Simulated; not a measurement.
# Si2Hg2Sr, PBE: a self-consistent calculation at fixed positions

Program: an electronic-structure code (development build), plane waves with its own PAW datasets. The cell is a known structure type with other elements put in, then strained and with its atoms displaced. It was generated, and needn't be a real material.

## Input

Lengths are in Å, energies in eV and positions fractional. Keys for the starting density, mixing and convergence are left out.

```yaml
crystal:
  lattice:
    - [-0.086842, 4.64924, -0.000389]
    - [4.685437, -0.086842, -0.068954]
    - [2.38179, 2.281664, -5.685223]
  atoms:
    - { symbol: Si, position: [0.378257, 0.295784, 0.198375] }
    - { symbol: Si, position: [0.762475, 0.643367, 0.730528] }
    - { symbol: Hg, position: [0.787057, 0.252028, 0.475101] }
    - { symbol: Hg, position: [0.282276, 0.787045, 0.451288] }
    - { symbol: Sr, position: [0.971406, 0.986215, 0.021348] }
kpoints:
  mp_grid: { grid: [4, 4, 3], shift: [0.5, 0.0, 0.0] }
magnetization:
  spin_polarized: false
scf:
  occupations: { method: fermi_dirac }
  lower_state_search: "off"
hamiltonian:
  pseudopotentials: { kind: paw }
  xc: pbe
basis:
  ecutwfc: 420
```

## Result

- Free energy: -32441.9705 eV per cell, -6488.3941 eV per atom (its zero depends on the PAW datasets)
- Energy extrapolated to zero smearing: -32441.9422 eV per cell
- Valence electrons: 58
- k-points at the start of the run: 24
- Spin: not polarised

Electrons near each atom are the smooth valence density's integral over a sphere (radii in Å: Si 1.40, Hg 1.40, Sr 1.40). The spheres may overlap, only waves up to 11 Å⁻¹ are summed, and the values aren't ionic charges.

| Atom | Electrons |
|---|---|
| Si 1 | 3.37 |
| Si 2 | 3.23 |
| Hg 3 | 18.63 |
| Hg 4 | 18.87 |
| Sr 5 | 8.02 |

Long-wave Fourier components of the smooth valence density, as its integral over the cell times exp(-iG·r), in electrons:

| h k l | d, Å | Re | Im |
|---|---|---|---|
| 0 0 1 | 5.649 | -25.4 | -8.81 |
| 0 1 1 | 4.370 | 1.61 | -2.10 |
| 1 0 1 | 4.299 | -0.47 | 1.14 |
| 1 0 0 | 4.296 | 5.37 | 1.78 |
| 0 1 0 | 4.281 | 7.80 | -0.28 |
| 1 -1 0 | 3.361 | -19.5 | 1.40 |
| 1 1 1 | 3.238 | -19.8 | 3.52 |
| 0 1 2 | 2.977 | 3.97 | -0.89 |
| 1 0 2 | 2.927 | 8.61 | 0.61 |
| 1 0 -1 | 2.924 | 6.96 | -0.35 |
| 1 -1 -1 | 2.915 | 27.4 | -6.75 |
| 0 1 -1 | 2.893 | 1.73 | 2.47 |
| 1 -1 1 | 2.863 | 27.9 | 2.86 |
| 1 1 2 | 2.835 | 29.1 | 3.15 |

This state isn't known to be the ground state.
